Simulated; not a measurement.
# WSr2O6Co, PBE: a self-consistent calculation at fixed positions

Program: an electronic-structure code (development build), plane waves with its own PAW datasets. The cell is strained, with displaced atoms. It was generated, and needn't be a real material.

## Input

Lengths are in Å, energies in eV and positions fractional. Keys for the starting density, mixing and convergence are left out.

```yaml
crystal:
  lattice:
    - [0.077082, 3.90866, 3.901048]
    - [4.01097, 0.158441, 3.819689]
    - [4.048317, 3.864648, 0.121093]
  atoms:
    - { symbol: W, position: [0.000214, 0.00957, 0.983296] }
    - { symbol: Sr, position: [0.246417, 0.24786, 0.250478] }
    - { symbol: Sr, position: [0.764819, 0.743537, 0.754795] }
    - { symbol: O, position: [0.749686, 0.249537, 0.247658] }
    - { symbol: O, position: [0.25045, 0.746125, 0.250892] }
    - { symbol: O, position: [0.243951, 0.751051, 0.765641] }
    - { symbol: O, position: [0.75168, 0.245932, 0.751539] }
    - { symbol: O, position: [0.254372, 0.220949, 0.761158] }
    - { symbol: O, position: [0.743019, 0.739361, 0.27593] }
    - { symbol: Co, position: [0.498481, 0.527335, 0.490228] }
kpoints:
  mp_grid: { grid: [4, 4, 4], shift: [0.5, 0.0, 0.5] }
magnetization:
  spin_polarized: false
scf:
  occupations: { method: fermi_dirac }
  lower_state_search: "off"
hamiltonian:
  pseudopotentials: { kind: paw }
  xc: pbe
basis:
  ecutwfc: 420
```

## Result

- Free energy: -26010.7436 eV per cell, -2601.0744 eV per atom (its zero depends on the PAW datasets)
- Energy extrapolated to zero smearing: -26010.6760 eV per cell
- Valence electrons: 87
- k-points at the start of the run: 32
- Spin: not polarised

Electrons near each atom are the smooth valence density's integral over a sphere (radii in Å: W 1.40, Sr 1.40, O 0.95, Co 1.39). The spheres may overlap, only waves up to 11 Å⁻¹ are summed, and the values aren't ionic charges.

| Atom | Electrons |
|---|---|
| W 1 | 13.85 |
| Sr 2 | 8.09 |
| Sr 3 | 8.09 |
| O 4 | 5.72 |
| O 5 | 5.78 |
| O 6 | 5.79 |
| O 7 | 5.82 |
| O 8 | 5.85 |
| O 9 | 5.81 |
| Co 10 | 17.78 |

Long-wave Fourier components of the smooth valence density, as its integral over the cell times exp(-iG·r), in electrons:

| h k l | d, Å | Re | Im |
|---|---|---|---|
| 1 1 1 | 4.600 | -3.98 | 1.88 |
| 1 0 0 | 4.482 | -3.94 | -0.16 |
| 0 0 1 | 4.405 | -4.33 | 0.05 |
| 0 1 0 | 4.350 | -3.96 | 2.00 |
| 0 1 1 | 3.990 | 21.1 | -0.55 |
| 1 0 1 | 3.802 | 20.9 | 1.36 |
| 1 1 0 | 3.796 | 20.9 | -3.65 |
| 1 1 2 | 2.793 | 18.4 | -0.15 |
| 1 2 1 | 2.763 | 18.0 | -4.01 |
| 2 1 1 | 2.760 | 18.2 | -1.60 |
| 1 0 -1 | 2.738 | 18.2 | -3.04 |
| 1 -1 0 | 2.713 | 17.6 | 1.13 |
| 0 1 -1 | 2.618 | 17.1 | -5.29 |
| 1 2 2 | 2.422 | -4.44 | 2.91 |

This state isn't known to be the ground state.
